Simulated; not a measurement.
# YCl6LiCs2, PBE: a self-consistent calculation at fixed positions

Program: an electronic-structure code (development build), plane waves with its own PAW datasets. The cell is strained, with displaced atoms. It was generated, and needn't be a real material.

## Input

Lengths are in Å, energies in eV and positions fractional. Keys for the starting density, mixing and convergence are left out.

```yaml
crystal:
  lattice:
    - [-0.090647, 5.22991, 5.343102]
    - [5.195977, 0.030712, 5.221743]
    - [5.312762, 5.225337, -0.086073]
  atoms:
    - { symbol: "Y", position: [0.000618, 0.007427, 0.989877] }
    - { symbol: Cl, position: [0.74769, 0.247925, 0.255911] }
    - { symbol: Cl, position: [0.250031, 0.749449, 0.247477] }
    - { symbol: Cl, position: [0.248401, 0.75857, 0.749896] }
    - { symbol: Cl, position: [0.750824, 0.245196, 0.744493] }
    - { symbol: Cl, position: [0.249062, 0.252463, 0.753342] }
    - { symbol: Cl, position: [0.749659, 0.74758, 0.247938] }
    - { symbol: Li, position: [0.497496, 0.496434, 0.501192] }
    - { symbol: Cs, position: [0.251154, 0.244567, 0.251987] }
    - { symbol: Cs, position: [0.74606, 0.746199, 0.754197] }
kpoints:
  mp_grid: { grid: [3, 3, 3], shift: [0.0, 0.0, 0.5] }
magnetization:
  spin_polarized: false
scf:
  occupations: { method: fermi_dirac }
  lower_state_search: "off"
hamiltonian:
  pseudopotentials: { kind: paw }
  xc: pbe
basis:
  ecutwfc: 420
```

## Result

- Free energy: -21893.3092 eV per cell, -2189.3309 eV per atom (its zero depends on the PAW datasets)
- Energy extrapolated to zero smearing: -21893.3092 eV per cell
- Valence electrons: 74
- k-points at the start of the run: 14
- Spin: not polarised

Electrons near each atom are the smooth valence density's integral over a sphere (radii in Å: Y 1.40, Cl 1.28, Li 1.40, Cs 1.40). The spheres may overlap, only waves up to 11 Å⁻¹ are summed, and the values aren't ionic charges.

| Atom | Electrons |
|---|---|
| Y 1 | 8.82 |
| Cl 2 | 6.24 |
| Cl 3 | 6.24 |
| Cl 4 | 6.25 |
| Cl 5 | 6.26 |
| Cl 6 | 6.24 |
| Cl 7 | 6.23 |
| Li 8 | 2.48 |
| Cs 9 | 6.68 |
| Cs 10 | 6.68 |

Long-wave Fourier components of the smooth valence density, as its integral over the cell times exp(-iG·r), in electrons:

| h k l | d, Å | Re | Im |
|---|---|---|---|
| 1 0 0 | 6.176 | 6.07 | -0.06 |
| 0 0 1 | 6.169 | 6.20 | 0.51 |
| 1 1 1 | 6.040 | 5.84 | 0.02 |
| 0 1 0 | 5.992 | 6.62 | -0.43 |
| 1 1 0 | 5.322 | 9.71 | -0.76 |
| 0 1 1 | 5.297 | 9.72 | 0.95 |
| 1 0 1 | 5.212 | 9.69 | 0.30 |
| 1 0 -1 | 3.830 | 7.98 | -0.79 |
| 2 1 1 | 3.737 | 7.79 | -0.12 |
| 1 1 2 | 3.725 | 7.77 | 0.33 |
| 0 1 -1 | 3.711 | 7.69 | -0.22 |
| 1 -1 0 | 3.705 | 7.74 | -0.01 |
| 1 2 1 | 3.683 | 7.69 | 1.23 |
| 2 1 0 | 3.241 | 3.69 | -0.41 |

This state isn't known to be the ground state.
